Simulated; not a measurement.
# Ga2Fe6, PBE: a self-consistent calculation at fixed positions

Program: an electronic-structure code (development build), plane waves with its own PAW datasets. The cell is strained, with displaced atoms. It was generated, and needn't be a real material.

## Input

Lengths are in Å, energies in eV and positions fractional. Keys for the starting density, mixing and convergence are left out.

```yaml
crystal:
  lattice:
    - [7.490379, -0.002541, -0.023132]
    - [-0.00127, 3.743746, -0.011697]
    - [-0.011566, -0.011697, 3.732917]
  atoms:
    - { symbol: Ga, position: [0.993383, 0.007045, 0.991592] }
    - { symbol: Ga, position: [0.503054, 0.018757, 0.981221] }
    - { symbol: Fe, position: [0.996761, 0.499207, 0.502021] }
    - { symbol: Fe, position: [0.50225, 0.50252, 0.495815] }
    - { symbol: Fe, position: [0.24973, 0.011044, 0.504337] }
    - { symbol: Fe, position: [0.751475, 0.004064, 0.498005] }
    - { symbol: Fe, position: [0.266291, 0.486832, 0.002022] }
    - { symbol: Fe, position: [0.751867, 0.483127, 0.011837] }
kpoints:
  mp_grid: { grid: [3, 5, 5], shift: [0.0, 0.5, 0.5] }
magnetization:
  spin_polarized: false
scf:
  occupations: { method: fermi_dirac }
  lower_state_search: "off"
hamiltonian:
  pseudopotentials: { kind: paw }
  xc: pbe
basis:
  ecutwfc: 420
```

## Result

- Free energy: -34446.1306 eV per cell, -4305.7663 eV per atom (its zero depends on the PAW datasets)
- Energy extrapolated to zero smearing: -34445.7372 eV per cell
- Valence electrons: 122
- k-points at the start of the run: 38
- Spin: not polarised

Electrons near each atom are the smooth valence density's integral over a sphere (radii in Å: Ga 1.40, Fe 1.40). The spheres may overlap, only waves up to 11 Å⁻¹ are summed, and the values aren't ionic charges.

| Atom | Electrons |
|---|---|
| Ga 1 | 12.31 |
| Ga 2 | 12.38 |
| Fe 3 | 15.67 |
| Fe 4 | 15.73 |
| Fe 5 | 15.65 |
| Fe 6 | 15.75 |
| Fe 7 | 15.67 |
| Fe 8 | 15.75 |

Long-wave Fourier components of the smooth valence density, as its integral over the cell times exp(-iG·r), in electrons:

| h k l | d, Å | Re | Im |
|---|---|---|---|
| 1 0 0 | 7.490 | -1.21 | 1.34 |
| 2 0 0 | 3.745 | -5.12 | 3.73 |
| 0 1 0 | 3.744 | -5.32 | -5.15 |
| 0 0 1 | 3.733 | -5.43 | 0.64 |
| 1 -1 0 | 3.350 | 1.49 | -0.39 |
| 1 0 -1 | 3.349 | -2.39 | 0.34 |
| 1 1 0 | 3.348 | 1.08 | 0.70 |
| 1 0 1 | 3.333 | 0.00 | 0.04 |
| 2 0 -1 | 2.652 | -4.11 | 0.43 |
| 0 1 -1 | 2.652 | -4.28 | -5.14 |
| 2 -1 0 | 2.649 | -4.82 | -3.75 |
| 2 1 0 | 2.647 | -4.39 | -0.26 |
| 2 0 1 | 2.636 | -4.01 | 4.55 |
| 0 1 1 | 2.635 | -4.12 | 0.19 |

This state isn't known to be the ground state.
